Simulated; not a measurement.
# CuEuO2, a composed functional: a self-consistent calculation at fixed positions

Program: an electronic-structure code (development build), plane waves with its own PAW datasets. The cell matches entry 9008173 of the Crystallography Open Database, at 0.963 times its volume per atom.

## Input

Lengths are in Å, energies in eV and positions fractional. Keys for the starting density, mixing and convergence are left out.

```yaml
crystal:
  lattice:
    - [1.79236616, 1.03482236, 5.61904323]
    - [-1.79236616, 1.03482236, 5.61904323]
    - [0.0, -2.06964471, 5.61904323]
  atoms:
    - { symbol: Cu, position: [0.0, 0.0, 0.0] }
    - { symbol: Eu, position: [0.5, 0.5, 0.5] }
    - { symbol: O, position: [0.108, 0.108, 0.108] }
    - { symbol: O, position: [0.892, 0.892, 0.892] }
kpoints:
  mp_grid: { grid: [6, 6, 6], shift: [0.0, 0.0, 0.0] }
magnetization:
  spin_polarized: false
scf:
  occupations: { method: cold, width: 0.0113 }
  lower_state_search: "off"
hamiltonian:
  pseudopotentials: { kind: paw }
  xc: { exchange: { pbe: 0.32, rpw86: 0.68 }, correlation: pbesol }
basis:
  ecutwfc: 420
```

## Result

- Free energy: -16613.7514 eV per cell, -4153.4379 eV per atom (its zero depends on the PAW datasets)
- Energy extrapolated to zero smearing: -16613.7514 eV per cell
- Valence electrons: 48
- k-points at the start of the run: 32
- Spin: not polarised

Electrons near each atom are the smooth valence density's integral over a sphere (radii in Å: Cu 1.40, Eu 1.40, O 0.95). The spheres may overlap, only waves up to 11 Å⁻¹ are summed, and the values aren't ionic charges.

| Atom | Electrons |
|---|---|
| Cu 1 | 19.05 |
| Eu 2 | 14.90 |
| O 3 | 5.74 |
| O 4 | 5.74 |

Long-wave Fourier components of the smooth valence density, as its integral over the cell times exp(-iG·r), in electrons:

| h k l | d, Å | Re | Im |
|---|---|---|---|
| 1 1 1 | 5.619 | -1.60 | 0.00 |
| 0 0 1 | 3.053 | 12.0 | 0.00 |
| 0 1 0 | 3.053 | 12.0 | 0.00 |
| 1 0 0 | 3.053 | 12.0 | 0.00 |
| 0 1 1 | 2.913 | 25.6 | 0.00 |
| 1 0 1 | 2.913 | 25.6 | 0.00 |
| 1 1 0 | 2.913 | 25.6 | 0.00 |
| 2 2 2 | 2.809 | 18.1 | 0.00 |
| 1 1 2 | 2.499 | 14.1 | 0.00 |
| 1 2 1 | 2.499 | 14.1 | 0.00 |
| 2 1 1 | 2.499 | 14.1 | 0.00 |
| 2 1 2 | 2.284 | -1.61 | 0.00 |
| 1 2 2 | 2.284 | -1.61 | 0.00 |
| 2 2 1 | 2.284 | -1.61 | 0.00 |

A later search on this cell and these settings reached a state 12 meV per atom lower, so the state above isn't the ground state.
